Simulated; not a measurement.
# Sb3RuLiMn2Pd4, a composed functional: a self-consistent calculation at fixed positions

Program: an electronic-structure code (development build), plane waves with its own PAW datasets. The cell is a stack of two films. It was generated, and needn't be a real material.

## Input

Lengths are in Å, energies in eV and positions fractional. Keys for the starting density, mixing and convergence are left out.

```yaml
crystal:
  lattice:
    - [4.186182, -0.105225, -0.025818]
    - [2.001964, 3.596955, -0.083493]
    - [-0.070656, -0.22305, 11.5104]
  atoms:
    - { symbol: Sb, position: [0.856545, 0.013156, 0.069531] }
    - { symbol: Ru, position: [0.20455, 0.315554, 0.137877] }
    - { symbol: Li, position: [0.581478, 0.636101, 0.185427] }
    - { symbol: Mn, position: [0.421817, 0.677195, 0.410873] }
    - { symbol: Mn, position: [0.780574, 0.00564, 0.772375] }
    - { symbol: Pd, position: [0.687186, 0.04945, 0.513746] }
    - { symbol: Pd, position: [0.067008, 0.310761, 0.837473] }
    - { symbol: Pd, position: [0.075057, 0.343978, 0.332601] }
    - { symbol: Pd, position: [0.400088, 0.669857, 0.67408] }
    - { symbol: Sb, position: [0.088092, 0.327139, 0.582946] }
    - { symbol: Sb, position: [0.465878, 0.665865, 0.93487] }
kpoints:
  mp_grid: { grid: [5, 5, 2], shift: [0.0, 0.5, 0.5] }
magnetization:
  spin_polarized: false
scf:
  occupations: { method: methfessel_paxton, width: 0.0442 }
  lower_state_search: "off"
hamiltonian:
  pseudopotentials: { kind: paw }
  xc: { exchange: b88, correlation: vwn5 }
basis:
  ecutwfc: 420
```

## Result

- Free energy: -61871.2382 eV per cell, -5624.6580 eV per atom (its zero depends on the PAW datasets)
- Energy extrapolated to zero smearing: -61871.2377 eV per cell
- Valence electrons: 166
- k-points at the start of the run: 25
- Spin: not polarised

Electrons near each atom are the smooth valence density's integral over a sphere (radii in Å: Sb 1.40, Ru 1.40, Li 1.40, Mn 1.40, Pd 1.40). The spheres may overlap, only waves up to 11 Å⁻¹ are summed, and the values aren't ionic charges.

| Atom | Electrons |
|---|---|
| Sb 1 | 13.55 |
| Ru 2 | 15.65 |
| Li 3 | 3.36 |
| Mn 4 | 14.42 |
| Mn 5 | 14.71 |
| Pd 6 | 17.70 |
| Pd 7 | 17.72 |
| Pd 8 | 17.50 |
| Pd 9 | 17.61 |
| Sb 10 | 13.53 |
| Sb 11 | 13.37 |

Long-wave Fourier components of the smooth valence density, as its integral over the cell times exp(-iG·r), in electrons:

| h k l | d, Å | Re | Im |
|---|---|---|---|
| 0 0 1 | 11.503 | -10.4 | 15.8 |
| 0 0 2 | 5.752 | 3.24 | 1.03 |
| 0 0 3 | 3.834 | -9.02 | -14.7 |
| 1 0 0 | 3.709 | 6.61 | -10.5 |
| 0 1 0 | 3.644 | -5.22 | -15.7 |
| 1 1 0 | 3.551 | -3.80 | -9.26 |
| 1 0 1 | 3.538 | 0.69 | -4.27 |
| 1 0 -1 | 3.522 | 18.9 | 6.31 |
| 0 1 -1 | 3.514 | 11.2 | -9.68 |
| 0 1 1 | 3.435 | -6.16 | 5.51 |
| 1 1 -1 | 3.423 | 2.55 | -13.7 |
| 1 1 1 | 3.364 | 0.88 | 12.6 |
| 0 1 -2 | 3.134 | 13.3 | 16.3 |
| 1 0 2 | 3.128 | -12.7 | 10.1 |

This state isn't known to be the ground state.
